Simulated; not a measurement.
# O4Ag2Cu2, r2SCAN +U: a self-consistent calculation at fixed positions

Program: an electronic-structure code (development build), plane waves with its own PAW datasets. The cell matches entry 1509289 of the Crystallography Open Database, at 1.047 times its volume per atom.

## Input

Lengths are in Å, energies in eV and positions fractional. Keys for the starting density, mixing and convergence are left out.

```yaml
crystal:
  lattice:
    - [6.16965147, 2.85228077, 0.0]
    - [3.08482574, -1.42614039, 0.0]
    - [1.8416038, 0.0, -5.67224896]
  atoms:
    - { symbol: O, position: [0.07285, 0.1457, 0.301] }
    - { symbol: O, position: [0.57285, 0.1457, 0.301] }
    - { symbol: O, position: [0.42715, 0.8543, 0.699] }
    - { symbol: O, position: [0.92715, 0.8543, 0.699] }
    - { symbol: Ag, position: [0.0, 0.0, 0.0] }
    - { symbol: Ag, position: [0.5, 0.0, 0.0] }
    - { symbol: Cu, position: [0.25, 0.5, 0.5] }
    - { symbol: Cu, position: [0.75, 0.5, 0.5] }
kpoints:
  mp_grid: { grid: [4, 7, 3], shift: [0.0, 0.0, 0.0] }
magnetization:
  spin_polarized: true
scf:
  occupations: { method: fermi_dirac }
hamiltonian:
  pseudopotentials: { kind: paw }
  xc: r2scan
  hubbard:
    projectors: all-electron-ortho-atomic
    sites: [{ species: Cu, l: d, u_eff: 6.88 }]
basis:
  ecutwfc: 500
```

## Result

- Free energy: -30734.6130 eV per cell, -3841.8266 eV per atom (its zero depends on the PAW datasets)
- Energy extrapolated to zero smearing: -30734.5662 eV per cell
- Valence electrons: 100
- k-points at the start of the run: 43
- Spin: collinear
- Total spin moment of the cell: about 0.1 μB

Electrons near each atom are the smooth valence density's integral over a sphere (radii in Å: O 0.95, Ag 1.40, Cu 1.40). The spheres may overlap, only waves up to 11 Å⁻¹ are summed, and the values aren't ionic charges. The spin moments are the program's own, from other spheres that don't overlap.

| Atom | Electrons | Spin moment, μB |
|---|---|---|
| O 1 | 5.60 | -0.17 |
| O 2 | 5.60 | -0.17 |
| O 3 | 5.60 | -0.17 |
| O 4 | 5.60 | -0.17 |
| Ag 5 | 17.88 | -0.15 |
| Ag 6 | 17.88 | -0.15 |
| Cu 7 | 19.31 | 0.52 |
| Cu 8 | 19.31 | 0.52 |

Long-wave Fourier components of the smooth valence density, as its integral over the cell times exp(-iG·r), in electrons:

| h k l | d, Å | Re | Im |
|---|---|---|---|
| 0 0 1 | 5.672 | -8.31 | 0.00 |
| 2 1 1 | 3.013 | -18.3 | 0.00 |
| 2 1 0 | 2.934 | 48.8 | 0.00 |
| 0 0 2 | 2.836 | 38.6 | 0.00 |
| 0 1 0 | 2.565 | 5.08 | 0.00 |
| 2 0 0 | 2.565 | 5.08 | 0.00 |
| 0 1 1 | 2.466 | 33.2 | 0.00 |
| 2 0 1 | 2.466 | 33.2 | 0.00 |
| 2 1 2 | 2.452 | 59.3 | 0.00 |
| 2 1 -1 | 2.329 | 9.28 | 0.00 |
| 0 1 -1 | 2.227 | 51.6 | 0.00 |
| 2 0 -1 | 2.227 | 51.6 | 0.00 |
| 0 1 2 | 2.045 | -5.89 | 0.00 |
| 2 0 2 | 2.045 | -5.89 | 0.00 |

This state isn't known to be the ground state.
